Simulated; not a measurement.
# C3Mo2Ho2, PBE: a self-consistent calculation at fixed positions

Program: an electronic-structure code (development build), plane waves with its own PAW datasets. The cell is strained, with displaced atoms. It was generated, and needn't be a real material.

## Input

Lengths are in Å, energies in eV and positions fractional. Keys for the starting density, mixing and convergence are left out.

```yaml
crystal:
  lattice:
    - [-0.023892, 3.257803, -0.000286]
    - [5.782107, -1.670694, -0.043669]
    - [2.110466, -0.014545, -5.326819]
  atoms:
    - { symbol: C, position: [0.742441, 0.479472, 0.724875] }
    - { symbol: C, position: [0.238434, 0.502048, 0.278682] }
    - { symbol: C, position: [0.965103, 0.982626, 0.012285] }
    - { symbol: Mo, position: [0.138622, 0.321636, 0.674397] }
    - { symbol: Mo, position: [0.826305, 0.679645, 0.347307] }
    - { symbol: Ho, position: [0.367548, 0.785052, 0.834843] }
    - { symbol: Ho, position: [0.626184, 0.2353, 0.156722] }
kpoints:
  mp_grid: { grid: [6, 4, 4], shift: [0.0, 0.5, 0.5] }
magnetization:
  spin_polarized: false
scf:
  occupations: { method: fermi_dirac }
  lower_state_search: "off"
hamiltonian:
  pseudopotentials: { kind: paw }
  xc: pbe
basis:
  ecutwfc: 420
```

## Result

- Free energy: -33299.7885 eV per cell, -4757.1126 eV per atom (its zero depends on the PAW datasets)
- Energy extrapolated to zero smearing: -33299.1703 eV per cell
- Valence electrons: 82
- k-points at the start of the run: 48
- Spin: not polarised

Electrons near each atom are the smooth valence density's integral over a sphere (radii in Å: C 1.06, Mo 1.40, Ho 1.40). The spheres may overlap, only waves up to 11 Å⁻¹ are summed, and the values aren't ionic charges.

| Atom | Electrons |
|---|---|
| C 1 | 4.24 |
| C 2 | 4.02 |
| C 3 | 3.84 |
| Mo 4 | 13.38 |
| Mo 5 | 13.27 |
| Ho 6 | 19.15 |
| Ho 7 | 19.17 |

Long-wave Fourier components of the smooth valence density, as the integral over the cell of the density times exp(-iG·r), in electrons:

| h k l | d, Å | Re | Im |
|---|---|---|---|
| 0 1 0 | 5.348 | -7.70 | -0.34 |
| 0 0 1 | 5.311 | 9.58 | 1.04 |
| 0 1 1 | 4.768 | 0.41 | -0.41 |
| 0 1 -1 | 3.213 | 20.0 | -2.42 |
| 1 -1 0 | 3.128 | -12.7 | -0.69 |
| 1 0 0 | 3.104 | -7.71 | 1.17 |
| 0 2 1 | 2.858 | -24.2 | 2.63 |
| 0 1 2 | 2.841 | -27.0 | 1.55 |
| 1 -1 -1 | 2.834 | 5.63 | 1.68 |
| 1 0 1 | 2.818 | 10.3 | 0.66 |
| 0 2 0 | 2.674 | -25.7 | 4.07 |
| 0 0 2 | 2.655 | -18.8 | 0.01 |
| 1 -1 1 | 2.575 | -29.0 | -3.02 |
| 1 0 -1 | 2.561 | -30.5 | -1.28 |

This state isn't known to be the ground state. Spin polarisation was switched off, and a magnetic state may lie much lower.
